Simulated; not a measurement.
# Gd3Ti3Ge3, a composed functional: a self-consistent calculation at fixed positions

Program: an electronic-structure code (development build), plane waves with its own PAW datasets. The cell is a known structure type with other elements put in, at an estimated volume. It was generated, and needn't be a real material.

## Input

Lengths are in Å, energies in eV and positions fractional. Keys for the starting density, mixing and convergence are left out.

```yaml
crystal:
  lattice:
    - [6.993829, 0.0, 0.0]
    - [-3.496915, 6.056835, 0.0]
    - [0.0, 0.0, 4.132717]
  atoms:
    - { symbol: Gd, position: [0.41674, 0.0, 0.0] }
    - { symbol: Gd, position: [0.58326, 0.58326, 0.0] }
    - { symbol: Gd, position: [0.0, 0.41674, 0.0] }
    - { symbol: Ti, position: [0.75131, 0.0, 0.5] }
    - { symbol: Ti, position: [0.24869, 0.24869, 0.5] }
    - { symbol: Ti, position: [0.0, 0.75131, 0.5] }
    - { symbol: Ge, position: [0.6667, 0.3333, 0.5] }
    - { symbol: Ge, position: [0.3333, 0.6667, 0.5] }
    - { symbol: Ge, position: [0.0, 0.0, 0.0] }
kpoints:
  mp_grid: { grid: [3, 3, 4], shift: [0.0, 0.0, 0.5] }
magnetization:
  spin_polarized: false
scf:
  occupations: { method: gaussian, width: 0.0531 }
  lower_state_search: "off"
hamiltonian:
  pseudopotentials: { kind: paw }
  xc: { exchange: pbe, correlation: none }
basis:
  ecutwfc: 420
```

## Result

- Free energy: -47855.3262 eV per cell, -5317.2585 eV per atom (its zero depends on the PAW datasets)
- Energy extrapolated to zero smearing: -47855.2999 eV per cell
- Valence electrons: 132
- k-points at the start of the run: 8
- Spin: not polarised

Electrons near each atom are the smooth valence density's integral over a sphere (radii in Å: Gd 1.40, Ti 1.40, Ge 1.40). The spheres may overlap, only waves up to 11 Å⁻¹ are summed, and the values aren't ionic charges.

| Atom | Electrons |
|---|---|
| Gd 1 | 15.99 |
| Gd 2 | 15.99 |
| Gd 3 | 15.99 |
| Ti 4 | 10.96 |
| Ti 5 | 10.96 |
| Ti 6 | 10.96 |
| Ge 7 | 13.30 |
| Ge 8 | 13.30 |
| Ge 9 | 13.29 |

Long-wave Fourier components of the smooth valence density, as the integral over the cell of the density times exp(-iG·r), in electrons:

| h k l | d, Å | Re | Im |
|---|---|---|---|
| 1 0 0 | 6.057 | -0.71 | 0.00 |
| 0 1 0 | 6.057 | -0.71 | 0.00 |
| 1 -1 0 | 6.057 | -0.72 | 0.00 |
| 0 0 1 | 4.133 | 1.01 | 0.00 |
| 1 1 0 | 3.497 | 9.16 | -6.03 |
| 1 -2 0 | 3.497 | 9.15 | -6.02 |
| 2 -1 0 | 3.497 | 9.15 | 6.02 |
| 0 1 1 | 3.414 | 4.20 | 0.00 |
| 0 1 -1 | 3.414 | 4.20 | 0.00 |
| 1 0 1 | 3.414 | 4.20 | 0.00 |
| 1 0 -1 | 3.414 | 4.20 | 0.00 |
| 1 -1 1 | 3.414 | 4.20 | 0.00 |
| 1 -1 -1 | 3.414 | 4.20 | 0.00 |
| 2 0 0 | 3.028 | 13.8 | 0.00 |

A later search on this cell and these settings reached a lower state, so the state above isn't the ground state. Spin polarisation was switched off, and a magnetic state may lie much lower.
